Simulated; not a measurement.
# As2Cr6, a composed functional: a self-consistent calculation at fixed positions

Program: an electronic-structure code (development build), plane waves with its own PAW datasets. The cell is a known structure type with other elements put in, then strained and with its atoms displaced. It was generated, and needn't be a real material.

## Input

Lengths are in Å, energies in eV and positions fractional. Keys for the starting density, mixing and convergence are left out.

```yaml
crystal:
  lattice:
    - [4.538929, -0.000308, -0.021416]
    - [-2.269731, 3.786613, -0.122983]
    - [-0.03797, -0.273699, 7.905702]
  atoms:
    - { symbol: As, position: [0.383437, 0.686915, 0.216638] }
    - { symbol: As, position: [0.6912, 0.286137, 0.765253] }
    - { symbol: Cr, position: [0.019563, 0.995056, 0.250025] }
    - { symbol: Cr, position: [0.049149, 0.03417, 0.794244] }
    - { symbol: Cr, position: [0.356274, 0.649976, 0.549274] }
    - { symbol: Cr, position: [0.770828, 0.329921, 0.060323] }
    - { symbol: Cr, position: [0.27194, 0.616512, 0.898373] }
    - { symbol: Cr, position: [0.690249, 0.365316, 0.43575] }
kpoints:
  mp_grid: { grid: [5, 5, 3], shift: [0.5, 0.0, 0.5] }
magnetization:
  spin_polarized: false
scf:
  occupations: { method: fermi_dirac, width: 0.0569 }
  lower_state_search: "off"
hamiltonian:
  pseudopotentials: { kind: paw }
  xc: { exchange: rpw86, correlation: lda }
basis:
  ecutwfc: 420
```

## Result

- Free energy: -30401.4997 eV per cell, -3800.1875 eV per atom (its zero depends on the PAW datasets)
- Energy extrapolated to zero smearing: -30401.4186 eV per cell
- Valence electrons: 114
- k-points at the start of the run: 38
- Spin: not polarised

Electrons near each atom are the smooth valence density's integral over a sphere (radii in Å: As 1.40, Cr 1.40). The spheres may overlap, only waves up to 11 Å⁻¹ are summed, and the values aren't ionic charges.

| Atom | Electrons |
|---|---|
| As 1 | 14.28 |
| As 2 | 14.44 |
| Cr 3 | 13.18 |
| Cr 4 | 13.38 |
| Cr 5 | 13.11 |
| Cr 6 | 13.40 |
| Cr 7 | 13.59 |
| Cr 8 | 13.12 |

Long-wave Fourier components of the smooth valence density, as its integral over the cell times exp(-iG·r), in electrons:

| h k l | d, Å | Re | Im |
|---|---|---|---|
| 0 0 1 | 7.891 | 6.01 | 1.55 |
| 0 0 2 | 3.945 | -14.7 | 7.82 |
| 1 -1 0 | 3.892 | -16.0 | 7.67 |
| 1 0 0 | 3.890 | -2.32 | -0.01 |
| 0 1 0 | 3.780 | -12.4 | -4.19 |
| 1 0 -1 | 3.552 | 10.0 | -2.72 |
| 1 -1 1 | 3.530 | -2.93 | -1.02 |
| 0 1 -1 | 3.505 | -7.26 | -2.40 |
| 1 -1 -1 | 3.453 | -8.05 | 8.47 |
| 1 0 1 | 3.430 | 10.8 | 0.23 |
| 0 1 1 | 3.320 | 12.7 | -4.00 |
| 1 0 -2 | 2.833 | -14.3 | -1.28 |
| 0 1 -2 | 2.830 | -29.0 | -1.34 |
| 1 -1 2 | 2.810 | -11.5 | 4.27 |

This state isn't known to be the ground state.
